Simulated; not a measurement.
# Nb4Se8Ga, a composed functional: a self-consistent calculation at fixed positions

Program: an electronic-structure code (development build), plane waves with its own PAW datasets. The cell is strained, with displaced atoms. It was generated, and needn't be a real material.

## Input

Lengths are in Å, energies in eV and positions fractional. Keys for the starting density, mixing and convergence are left out.

```yaml
crystal:
  lattice:
    - [-0.214665, 5.566574, 5.494262]
    - [4.96753, 0.104352, 5.175245]
    - [5.117701, 5.397728, -0.045819]
  atoms:
    - { symbol: Nb, position: [0.393324, 0.413294, 0.382346] }
    - { symbol: Nb, position: [0.823982, 0.392036, 0.390464] }
    - { symbol: Nb, position: [0.394766, 0.385758, 0.820332] }
    - { symbol: Nb, position: [0.401399, 0.812338, 0.39059] }
    - { symbol: Se, position: [0.635721, 0.619111, 0.661024] }
    - { symbol: Se, position: [0.094814, 0.638272, 0.632209] }
    - { symbol: Se, position: [0.645939, 0.62371, 0.086136] }
    - { symbol: Se, position: [0.63285, 0.107049, 0.629477] }
    - { symbol: Se, position: [0.138072, 0.131734, 0.126854] }
    - { symbol: Se, position: [0.60046, 0.134024, 0.133228] }
    - { symbol: Se, position: [0.11547, 0.138088, 0.6049] }
    - { symbol: Se, position: [0.130414, 0.588644, 0.151594] }
    - { symbol: Ga, position: [0.005878, 0.007111, 0.988355] }
kpoints:
  mp_grid: { grid: [3, 3, 3], shift: [0.0, 0.0, 0.0] }
magnetization:
  spin_polarized: false
scf:
  occupations: { method: tetrahedron }
  lower_state_search: "off"
hamiltonian:
  pseudopotentials: { kind: paw }
  xc: { exchange: { b88: 0.27, slater: 0.73 }, correlation: lda }
basis:
  ecutwfc: 420
```

## Result

- Free energy: -65061.0957 eV per cell, -5004.6997 eV per atom (its zero depends on the PAW datasets)
- Valence electrons: 193
- k-points at the start of the run: 14
- Spin: not polarised

Electrons near each atom are the smooth valence density's integral over a sphere (radii in Å: Nb 1.40, Se 1.40, Ga 1.40). The spheres may overlap, only waves up to 11 Å⁻¹ are summed, and the values aren't ionic charges.

| Atom | Electrons |
|---|---|
| Nb 1 | 11.32 |
| Nb 2 | 11.24 |
| Nb 3 | 11.26 |
| Nb 4 | 11.20 |
| Se 5 | 15.05 |
| Se 6 | 15.09 |
| Se 7 | 15.12 |
| Se 8 | 15.19 |
| Se 9 | 15.11 |
| Se 10 | 15.07 |
| Se 11 | 15.09 |
| Se 12 | 15.09 |
| Ga 13 | 12.07 |

Long-wave Fourier components of the smooth valence density, as its integral over the cell times exp(-iG·r), in electrons:

| h k l | d, Å | Re | Im |
|---|---|---|---|
| 1 0 0 | 6.399 | -7.34 | -8.21 |
| 0 0 1 | 6.144 | -6.86 | -8.40 |
| 1 1 1 | 6.055 | -8.76 | 7.68 |
| 0 1 0 | 5.907 | -12.4 | -12.6 |
| 1 0 1 | 5.425 | 3.42 | 0.98 |
| 1 1 0 | 5.343 | 10.8 | -1.44 |
| 0 1 1 | 5.141 | 9.19 | 0.40 |
| 2 1 1 | 3.905 | 13.4 | 2.85 |
| 1 0 -1 | 3.839 | 12.7 | 0.53 |
| 1 -1 0 | 3.749 | 12.9 | -0.81 |
| 0 1 -1 | 3.715 | 12.6 | -2.25 |
| 1 1 2 | 3.714 | 14.2 | -0.44 |
| 1 2 1 | 3.583 | 13.4 | 2.36 |
| 2 1 0 | 3.329 | 16.3 | -12.2 |

This state isn't known to be the ground state.
